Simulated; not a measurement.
# GeCs2F6, r2SCAN: a self-consistent calculation at fixed positions

Program: an electronic-structure code (development build), plane waves with its own PAW datasets. The cell is disordered. It was generated, and needn't be a real material.

## Input

Lengths are in Å, energies in eV and positions fractional. Keys for the starting density, mixing and convergence are left out.

```yaml
crystal:
  lattice:
    - [5.709706, 1.062149, -0.299147]
    - [0.754952, 5.409872, 0.716631]
    - [-0.248512, 0.649488, 6.239322]
  atoms:
    - { symbol: Ge, position: [0.347934, 0.134544, 0.264657] }
    - { symbol: Cs, position: [0.974203, 0.995897, 0.932304] }
    - { symbol: Cs, position: [0.679073, 0.505925, 0.314386] }
    - { symbol: F, position: [0.416064, 0.77664, 0.74607] }
    - { symbol: F, position: [0.710492, 0.560598, 0.770902] }
    - { symbol: F, position: [0.956111, 0.69084, 0.611466] }
    - { symbol: F, position: [0.263575, 0.508607, 0.815831] }
    - { symbol: F, position: [0.032193, 0.965764, 0.47471] }
    - { symbol: F, position: [0.140065, 0.369081, 0.617857] }
kpoints:
  mp_grid: { grid: [4, 4, 3], shift: [0.0, 0.5, 0.0] }
magnetization:
  spin_polarized: false
scf:
  occupations: { method: fermi_dirac }
  lower_state_search: "off"
hamiltonian:
  pseudopotentials: { kind: paw }
  xc: r2scan
basis:
  ecutwfc: 500
```

## Result

- Free energy: -20519.8634 eV per cell, -2279.9848 eV per atom (its zero depends on the PAW datasets)
- Energy extrapolated to zero smearing: -20519.7419 eV per cell
- Valence electrons: 74
- k-points at the start of the run: 24
- Spin: not polarised

Electrons near each atom are the smooth valence density's integral over a sphere (radii in Å: Ge 1.40, Cs 1.40, F 0.96). The spheres may overlap, only waves up to 11 Å⁻¹ are summed, and the values aren't ionic charges.

| Atom | Electrons |
|---|---|
| Ge 1 | 12.23 |
| Cs 2 | 6.69 |
| Cs 3 | 6.69 |
| F 4 | 6.54 |
| F 5 | 6.58 |
| F 6 | 6.58 |
| F 7 | 6.56 |
| F 8 | 6.59 |
| F 9 | 6.57 |

Long-wave Fourier components of the smooth valence density, as the integral over the cell of the density times exp(-iG·r), in electrons:

| h k l | d, Å | Re | Im |
|---|---|---|---|
| 0 0 1 | 6.046 | -10.9 | 11.6 |
| 1 0 0 | 5.470 | 5.59 | -11.4 |
| 0 1 0 | 5.062 | -3.97 | 3.30 |
| 1 1 0 | 4.544 | -5.47 | -5.62 |
| 0 1 1 | 4.501 | -16.0 | -17.7 |
| 1 0 -1 | 4.401 | -7.50 | -7.01 |
| 1 1 1 | 3.837 | 3.30 | 5.73 |
| 1 0 1 | 3.781 | -8.86 | 9.44 |
| 0 1 -1 | 3.462 | 16.2 | 15.1 |
| 1 1 -1 | 3.458 | 7.09 | -5.10 |
| 1 -1 0 | 3.220 | 12.6 | -9.04 |
| 1 -1 -1 | 3.200 | 15.3 | 9.43 |
| 0 0 2 | 3.023 | -17.2 | 2.45 |
| 0 1 2 | 2.956 | 10.8 | 4.17 |

This state isn't known to be the ground state.
